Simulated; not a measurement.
# Cr3Y, PBE: a self-consistent calculation at fixed positions

Program: an electronic-structure code (development build), plane waves with its own PAW datasets. The cell is a known structure type with other elements put in, at an estimated volume. It was generated, and needn't be a real material.

## Input

Lengths are in Å, energies in eV and positions fractional. Keys for the starting density, mixing and convergence are left out.

```yaml
crystal:
  lattice:
    - [0.0, 3.16745, 3.16745]
    - [3.16745, 0.0, 3.16745]
    - [3.16745, 3.16745, 0.0]
  atoms:
    - { symbol: Cr, position: [0.25, 0.25, 0.25] }
    - { symbol: Cr, position: [0.75, 0.75, 0.75] }
    - { symbol: "Y", position: [0.0, 0.0, 0.0] }
    - { symbol: Cr, position: [0.5, 0.5, 0.5] }
kpoints:
  mp_grid: { grid: [5, 5, 5], shift: [0.0, 0.0, 0.0] }
magnetization:
  spin_polarized: false
scf:
  occupations: { method: cold, width: 0.1201 }
  lower_state_search: "off"
hamiltonian:
  pseudopotentials: { kind: paw }
  xc: pbe
basis:
  ecutwfc: 420
```

## Result

- Free energy: -13978.8956 eV per cell, -3494.7239 eV per atom (its zero depends on the PAW datasets)
- Energy extrapolated to zero smearing: -13978.8880 eV per cell
- Valence electrons: 53
- k-points at the start of the run: 10
- Spin: not polarised

Electrons near each atom are the smooth valence density's integral over a sphere (radii in Å: Cr 1.40, Y 1.40). The spheres may overlap, only waves up to 11 Å⁻¹ are summed, and the values aren't ionic charges.

| Atom | Electrons |
|---|---|
| Cr 1 | 13.38 |
| Cr 2 | 13.38 |
| Y 3 | 9.33 |
| Cr 4 | 13.32 |

Long-wave Fourier components of the smooth valence density, as its integral over the cell times exp(-iG·r), in electrons:

| h k l | d, Å | Re | Im |
|---|---|---|---|
| 0 0 1 | 3.658 | -4.03 | 0.00 |
| 0 1 0 | 3.658 | -4.03 | 0.00 |
| 1 0 0 | 3.658 | -4.03 | 0.00 |
| 1 1 1 | 3.658 | -4.03 | 0.00 |
| 0 1 1 | 3.167 | -4.09 | 0.00 |
| 1 0 1 | 3.167 | -4.09 | 0.00 |
| 1 1 0 | 3.167 | -4.09 | 0.00 |
| 1 2 1 | 2.240 | 25.5 | 0.00 |
| 2 1 1 | 2.240 | 25.5 | 0.00 |
| 0 1 -1 | 2.240 | 25.5 | 0.00 |
| 1 0 -1 | 2.240 | 25.5 | 0.00 |
| 1 1 2 | 2.240 | 25.5 | 0.00 |
| 1 -1 0 | 2.240 | 25.5 | 0.00 |
| 0 1 2 | 1.910 | -3.57 | 0.00 |

This state isn't known to be the ground state.
